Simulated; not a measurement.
# Ta6Au2, a composed functional: a self-consistent calculation at fixed positions

Program: an electronic-structure code (development build), plane waves with its own PAW datasets. The cell is disordered. It was generated, and needn't be a real material.

## Input

Lengths are in Å, energies in eV and positions fractional. Keys for the starting density, mixing and convergence are left out.

```yaml
crystal:
  lattice:
    - [4.808123, 0.642615, -0.230676]
    - [0.763354, 6.321148, -0.372404]
    - [-0.648017, 0.694069, 5.100705]
  atoms:
    - { symbol: Ta, position: [0.011656, 0.967037, 0.165385] }
    - { symbol: Ta, position: [0.714054, 0.324429, 0.364699] }
    - { symbol: Ta, position: [0.573943, 0.755524, 0.145515] }
    - { symbol: Ta, position: [0.041206, 0.597613, 0.90383] }
    - { symbol: Ta, position: [0.165511, 0.518369, 0.430939] }
    - { symbol: Ta, position: [0.239905, 0.040963, 0.696517] }
    - { symbol: Au, position: [0.755353, 0.933443, 0.573698] }
    - { symbol: Au, position: [0.607883, 0.379457, 0.836553] }
kpoints:
  mp_grid: { grid: [4, 3, 4], shift: [0.0, 0.0, 0.0] }
magnetization:
  spin_polarized: false
scf:
  occupations: { method: tetrahedron }
  lower_state_search: "off"
hamiltonian:
  pseudopotentials: { kind: paw }
  xc:
    exchange: { pbe: { weight: 1.0, kappa: 1.091, mu: 0.149 } }
    correlation: pbe
basis:
  ecutwfc: 420
```

## Result

- Free energy: -85071.2846 eV per cell, -10633.9106 eV per atom (its zero depends on the PAW datasets)
- Valence electrons: 116
- k-points at the start of the run: 26
- Spin: not polarised

Electrons near each atom are the smooth valence density's integral over a sphere (radii in Å: Ta 1.40, Au 1.40). The spheres may overlap, only waves up to 11 Å⁻¹ are summed, and the values aren't ionic charges.

| Atom | Electrons |
|---|---|
| Ta 1 | 11.44 |
| Ta 2 | 11.50 |
| Ta 3 | 11.36 |
| Ta 4 | 11.37 |
| Ta 5 | 11.42 |
| Ta 6 | 11.17 |
| Au 7 | 18.34 |
| Au 8 | 18.12 |

Long-wave Fourier components of the smooth valence density, as its integral over the cell times exp(-iG·r), in electrons:

| h k l | d, Å | Re | Im |
|---|---|---|---|
| 0 1 0 | 6.138 | 0.04 | 3.45 |
| 0 0 1 | 5.100 | -5.53 | 7.33 |
| 1 0 0 | 4.628 | 2.13 | 17.5 |
| 1 1 0 | 4.281 | 11.4 | 12.2 |
| 0 1 1 | 4.138 | -2.60 | 5.02 |
| 1 0 -1 | 3.768 | -3.30 | 1.84 |
| 0 1 -1 | 3.738 | -18.1 | 4.82 |
| 1 1 -1 | 3.432 | 12.4 | -8.55 |
| 1 -1 0 | 3.299 | 2.71 | -4.92 |
| 1 0 1 | 3.164 | -2.21 | -8.75 |
| 1 1 1 | 3.144 | 1.61 | -13.3 |
| 0 2 0 | 3.069 | 18.7 | 18.1 |
| 1 -1 -1 | 3.029 | -12.3 | -14.7 |
| 1 2 0 | 2.942 | -8.89 | -24.7 |

This state isn't known to be the ground state.
